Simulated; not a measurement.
# Al2, PBE: a self-consistent calculation at fixed positions

Program: an electronic-structure code (development build), plane waves with its own PAW datasets. The system is an isolated atom, molecule or cluster in a periodic box.

## Input

Lengths are in Å, energies in eV and positions fractional. Keys for the starting density, mixing and convergence are left out.

```yaml
crystal:
  lattice:
    - [10.867579, 0.0, 0.0]
    - [0.0, 10.223685, 0.0]
    - [0.0, 0.0, 14.758552]
  atoms:
    - { symbol: Al, position: [0.131431, 0.682216, 0.505204] }
    - { symbol: Al, position: [0.075789, 0.690332, 0.711592] }
kpoints:
  mp_grid: { grid: [1, 1, 1], shift: [0.0, 0.0, 0.0] }
magnetization:
  spin_polarized: false
scf:
  occupations: { method: fermi_dirac }
  lower_state_search: "off"
hamiltonian:
  pseudopotentials: { kind: paw }
  xc: pbe
basis:
  ecutwfc: 420
```

## Result

- Free energy: -1069.4758 eV per cell, -534.7379 eV per atom (its zero depends on the PAW datasets)
- Energy extrapolated to zero smearing: -1069.3080 eV per cell
- Valence electrons: 6
- k-points at the start of the run: 1
- Spin: not polarised

Electrons near each atom are the smooth valence density's integral over a sphere (radii in Å: Al 1.40). The spheres may overlap, only waves up to 11 Å⁻¹ are summed, and the values aren't ionic charges.

| Atom | Electrons |
|---|---|
| Al 1 | 1.57 |
| Al 2 | 1.57 |

Long-wave Fourier components of the smooth valence density, as its integral over the cell times exp(-iG·r), in electrons:

| h k l | d, Å | Re | Im |
|---|---|---|---|
| 0 0 1 | 14.759 | -3.39 | 2.74 |
| 1 0 0 | 10.868 | 4.10 | -3.12 |
| 0 1 0 | 10.224 | -2.01 | 4.75 |
| 1 0 1 | 8.751 | -1.02 | 4.18 |
| 1 0 -1 | 8.751 | -3.21 | -0.10 |
| 0 1 1 | 8.404 | -1.02 | -3.53 |
| 0 1 -1 | 8.404 | 3.38 | -1.80 |
| 1 1 0 | 7.447 | 1.11 | 4.33 |
| 1 -1 0 | 7.447 | -3.84 | -2.20 |
| 0 0 2 | 7.379 | 0.23 | -1.09 |
| 1 1 1 | 6.648 | -2.94 | -2.19 |
| 1 1 -1 | 6.648 | 1.20 | -2.60 |
| 1 -1 1 | 6.648 | 3.72 | -0.61 |
| 1 -1 -1 | 6.648 | 0.98 | 2.52 |

This state isn't known to be the ground state.
